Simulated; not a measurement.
# Ge4Mn12, r2SCAN: a self-consistent calculation at fixed positions

Program: an electronic-structure code (development build), plane waves with its own PAW datasets. The cell is a slab in vacuum. It was generated, and needn't be a real material.

## Input

Lengths are in Å, energies in eV and positions fractional. Keys for the starting density, mixing and convergence are left out.

```yaml
crystal:
  lattice:
    - [3.851155, 0.0, 0.0]
    - [-0.182536, 3.843402, 0.0]
    - [0.0, 0.0, 25.565846]
  atoms:
    - { symbol: Ge, position: [0.004118, 0.975011, 0.10746] }
    - { symbol: Ge, position: [0.939207, 0.059809, 0.259427] }
    - { symbol: Ge, position: [0.949288, 0.003597, 0.417056] }
    - { symbol: Ge, position: [0.944214, 0.139548, 0.56888] }
    - { symbol: Mn, position: [0.959932, 0.544339, 0.03904] }
    - { symbol: Mn, position: [0.98971, 0.572151, 0.186995] }
    - { symbol: Mn, position: [0.97696, 0.553418, 0.344551] }
    - { symbol: Mn, position: [0.93842, 0.528704, 0.494517] }
    - { symbol: Mn, position: [0.587605, 0.021262, 0.021462] }
    - { symbol: Mn, position: [0.457024, 0.053581, 0.196942] }
    - { symbol: Mn, position: [0.473549, 0.05313, 0.348501] }
    - { symbol: Mn, position: [0.397176, 0.077425, 0.490592] }
    - { symbol: Mn, position: [0.541924, 0.483547, 0.107189] }
    - { symbol: Mn, position: [0.458225, 0.571411, 0.26444] }
    - { symbol: Mn, position: [0.416656, 0.526165, 0.424599] }
    - { symbol: Mn, position: [0.440323, 0.50978, 0.577666] }
kpoints:
  mp_grid: { grid: [5, 5, 1], shift: [0.5, 0.0, 0.0] }
magnetization:
  spin_polarized: false
scf:
  occupations: { method: fermi_dirac }
  lower_state_search: "off"
hamiltonian:
  pseudopotentials: { kind: paw }
  xc: r2scan
basis:
  ecutwfc: 500
```

## Result

- Free energy: -64038.5108 eV per cell, -4002.4069 eV per atom (its zero depends on the PAW datasets)
- Energy extrapolated to zero smearing: -64037.8413 eV per cell
- Valence electrons: 236
- k-points at the start of the run: 13
- Spin: not polarised

Electrons near each atom are the smooth valence density's integral over a sphere (radii in Å: Ge 1.40, Mn 1.40). The spheres may overlap, only waves up to 11 Å⁻¹ are summed, and the values aren't ionic charges.

| Atom | Electrons |
|---|---|
| Ge 1 | 13.05 |
| Ge 2 | 13.11 |
| Ge 3 | 13.18 |
| Ge 4 | 13.07 |
| Mn 5 | 14.48 |
| Mn 6 | 14.46 |
| Mn 7 | 14.37 |
| Mn 8 | 14.52 |
| Mn 9 | 14.15 |
| Mn 10 | 14.54 |
| Mn 11 | 14.40 |
| Mn 12 | 14.52 |
| Mn 13 | 14.40 |
| Mn 14 | 14.44 |
| Mn 15 | 14.61 |
| Mn 16 | 14.23 |

Long-wave Fourier components of the smooth valence density, as the integral over the cell of the density times exp(-iG·r), in electrons:

| h k l | d, Å | Re | Im |
|---|---|---|---|
| 0 0 1 | 25.566 | -37.7 | -107 |
| 0 0 2 | 12.783 | 34.9 | -22.3 |
| 0 0 3 | 8.522 | -15.4 | -11.5 |
| 0 0 4 | 6.391 | 12.2 | -24.7 |
| 0 0 5 | 5.113 | 14.0 | -8.46 |
| 0 0 6 | 4.261 | -11.9 | -21.9 |
| 1 0 0 | 3.847 | 1.03 | 4.63 |
| 0 1 0 | 3.843 | -7.46 | -4.88 |
| 1 0 1 | 3.804 | 2.24 | 14.9 |
| 1 0 -1 | 3.804 | 0.20 | 17.3 |
| 0 1 1 | 3.801 | 12.5 | 10.4 |
| 0 1 -1 | 3.801 | -1.35 | 12.7 |
| 1 0 2 | 3.684 | 9.22 | 2.62 |
| 1 0 -2 | 3.684 | -3.50 | 8.77 |

This state isn't known to be the ground state. Spin polarisation was switched off, and a magnetic state may lie much lower.
